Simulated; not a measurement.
# I2Sb2Se4Mn2Ti2N2Br2, LDA: a self-consistent calculation at fixed positions

Program: an electronic-structure code (development build), plane waves with its own PAW datasets. The cell is a stack of two films. It was generated, and needn't be a real material.

## Input

Lengths are in Å, energies in eV and positions fractional. Keys for the starting density, mixing and convergence are left out.

```yaml
crystal:
  lattice:
    - [3.991657, -0.000557, -0.000491]
    - [-1.010512, -7.514962, 0.001243]
    - [-0.001594, -0.001928, 12.945883]
  atoms:
    - { symbol: I, position: [0.949916, 0.772064, 0.542294] }
    - { symbol: I, position: [0.210404, 0.329473, 0.637252] }
    - { symbol: Sb, position: [0.86046, 0.630414, 0.09664] }
    - { symbol: Sb, position: [0.317264, 0.425165, 0.35808] }
    - { symbol: Se, position: [0.684877, 0.176013, 0.417864] }
    - { symbol: Se, position: [0.511212, 0.866789, 0.068153] }
    - { symbol: Se, position: [0.925432, 0.766799, 0.276248] }
    - { symbol: Se, position: [0.245586, 0.308818, 0.205849] }
    - { symbol: Mn, position: [0.560033, 0.0299, 0.22264] }
    - { symbol: Mn, position: [0.562862, 0.056852, 0.598908] }
    - { symbol: Ti, position: [0.925694, 0.252283, 0.928915] }
    - { symbol: Ti, position: [0.439273, 0.084139, 0.780789] }
    - { symbol: "N", position: [0.950067, 0.113963, 0.79694] }
    - { symbol: "N", position: [0.420268, 0.193622, 0.926785] }
    - { symbol: Br, position: [0.94843, 0.455919, 0.78221] }
    - { symbol: Br, position: [0.440609, 0.825651, 0.928533] }
kpoints:
  mp_grid: { grid: [5, 3, 2], shift: [0.5, 0.0, 0.0] }
magnetization:
  spin_polarized: false
scf:
  occupations: { method: gaussian, width: 0.0348 }
  lower_state_search: "off"
hamiltonian:
  pseudopotentials: { kind: paw }
  xc: lda
basis:
  ecutwfc: 420
```

## Result

- Free energy: -67625.6956 eV per cell, -4226.6060 eV per atom (its zero depends on the PAW datasets)
- Energy extrapolated to zero smearing: -67625.6875 eV per cell
- Valence electrons: 206
- k-points at the start of the run: 16
- Spin: not polarised

Electrons near each atom are the smooth valence density's integral over a sphere (radii in Å: I 1.40, Sb 1.40, Se 1.40, Mn 1.40, Ti 1.40, N 1.02, Br 1.40). The spheres may overlap, only waves up to 11 Å⁻¹ are summed, and the values aren't ionic charges.

| Atom | Electrons |
|---|---|
| I 1 | 15.02 |
| I 2 | 15.18 |
| Sb 3 | 13.16 |
| Sb 4 | 13.29 |
| Se 5 | 14.91 |
| Se 6 | 15.94 |
| Se 7 | 14.88 |
| Se 8 | 15.27 |
| Mn 9 | 14.17 |
| Mn 10 | 14.24 |
| Ti 11 | 11.22 |
| Ti 12 | 11.35 |
| N 13 | 4.82 |
| N 14 | 4.76 |
| Br 15 | 6.28 |
| Br 16 | 6.93 |

Long-wave Fourier components of the smooth valence density, as its integral over the cell times exp(-iG·r), in electrons:

| h k l | d, Å | Re | Im |
|---|---|---|---|
| 0 0 1 | 12.946 | -5.08 | -20.5 |
| 0 1 0 | 7.515 | 24.6 | -23.5 |
| 0 1 1 | 6.500 | 21.7 | 21.5 |
| 0 1 -1 | 6.498 | -19.2 | 4.79 |
| 0 0 2 | 6.473 | -11.2 | -15.5 |
| 0 1 2 | 4.905 | 23.8 | 13.6 |
| 0 1 -2 | 4.904 | -19.6 | 24.7 |
| 0 0 3 | 4.315 | -0.68 | 20.8 |
| 1 0 0 | 3.956 | -10.9 | 4.71 |
| 1 0 -1 | 3.784 | -12.3 | -4.62 |
| 1 0 1 | 3.783 | 0.84 | 5.96 |
| 0 2 0 | 3.758 | -28.3 | 3.90 |
| 0 1 3 | 3.743 | -7.10 | 9.50 |
| 0 1 -3 | 3.742 | -17.6 | -15.4 |

This state isn't known to be the ground state.
